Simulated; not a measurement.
# Bi3RbF6, a composed functional: a self-consistent calculation at fixed positions

Program: an electronic-structure code (development build), plane waves with its own PAW datasets. The cell is a known structure type with other elements put in, then strained and with its atoms displaced. It was generated, and needn't be a real material.

## Input

Lengths are in Å, energies in eV and positions fractional. Keys for the starting density, mixing and convergence are left out.

```yaml
crystal:
  lattice:
    - [0.029147, 4.464056, 4.478696]
    - [4.629953, -0.089093, 4.596936]
    - [4.538239, 4.490582, 0.002621]
  atoms:
    - { symbol: Bi, position: [0.000399, 0.971006, 0.042032] }
    - { symbol: Rb, position: [0.546273, 0.47226, 0.505519] }
    - { symbol: F, position: [0.785818, 0.220453, 0.209926] }
    - { symbol: F, position: [0.255464, 0.752453, 0.235997] }
    - { symbol: F, position: [0.254253, 0.784479, 0.745551] }
    - { symbol: F, position: [0.786448, 0.214576, 0.769513] }
    - { symbol: F, position: [0.226764, 0.203955, 0.804207] }
    - { symbol: F, position: [0.761821, 0.75492, 0.238998] }
    - { symbol: Bi, position: [0.272432, 0.259647, 0.246135] }
    - { symbol: Bi, position: [0.735168, 0.745771, 0.79484] }
kpoints:
  mp_grid: { grid: [4, 4, 4], shift: [0.0, 0.0, 0.0] }
magnetization:
  spin_polarized: false
scf:
  occupations: { method: fermi_dirac }
  lower_state_search: "off"
hamiltonian:
  pseudopotentials: { kind: paw }
  xc: { exchange: { rpbe: 0.49, rpw86: 0.51 }, correlation: pbe }
basis:
  ecutwfc: 420
```

## Result

- Free energy: -45505.8875 eV per cell, -4550.5888 eV per atom (its zero depends on the PAW datasets)
- Energy extrapolated to zero smearing: -45505.7439 eV per cell
- Valence electrons: 96
- k-points at the start of the run: 36
- Spin: not polarised

Electrons near each atom are the smooth valence density's integral over a sphere (radii in Å: Bi 1.40, Rb 1.40, F 0.96). The spheres may overlap, only waves up to 11 Å⁻¹ are summed, and the values aren't ionic charges.

| Atom | Electrons |
|---|---|
| Bi 1 | 13.23 |
| Rb 2 | 7.68 |
| F 3 | 6.79 |
| F 4 | 6.73 |
| F 5 | 6.68 |
| F 6 | 6.71 |
| F 7 | 6.71 |
| F 8 | 6.75 |
| Bi 9 | 12.52 |
| Bi 10 | 12.51 |

Long-wave Fourier components of the smooth valence density, as its integral over the cell times exp(-iG·r), in electrons:

| h k l | d, Å | Re | Im |
|---|---|---|---|
| 0 1 0 | 5.360 | 9.95 | 1.34 |
| 1 1 1 | 5.221 | 9.71 | 0.06 |
| 0 0 1 | 5.219 | 13.3 | -3.34 |
| 1 0 0 | 5.178 | 6.30 | 1.64 |
| 0 1 1 | 4.568 | 9.04 | 2.66 |
| 1 1 0 | 4.534 | 8.65 | -2.07 |
| 1 0 1 | 4.521 | 7.97 | -0.76 |
| 1 2 1 | 3.261 | 19.6 | -3.04 |
| 0 1 -1 | 3.243 | 18.4 | 0.54 |
| 1 -1 0 | 3.235 | 18.9 | -1.02 |
| 1 1 2 | 3.192 | 17.5 | -10.5 |
| 1 0 -1 | 3.177 | 18.3 | 2.44 |
| 2 1 1 | 3.162 | 17.5 | -5.94 |
| 0 2 1 | 2.787 | 0.11 | -0.45 |

This state isn't known to be the ground state.
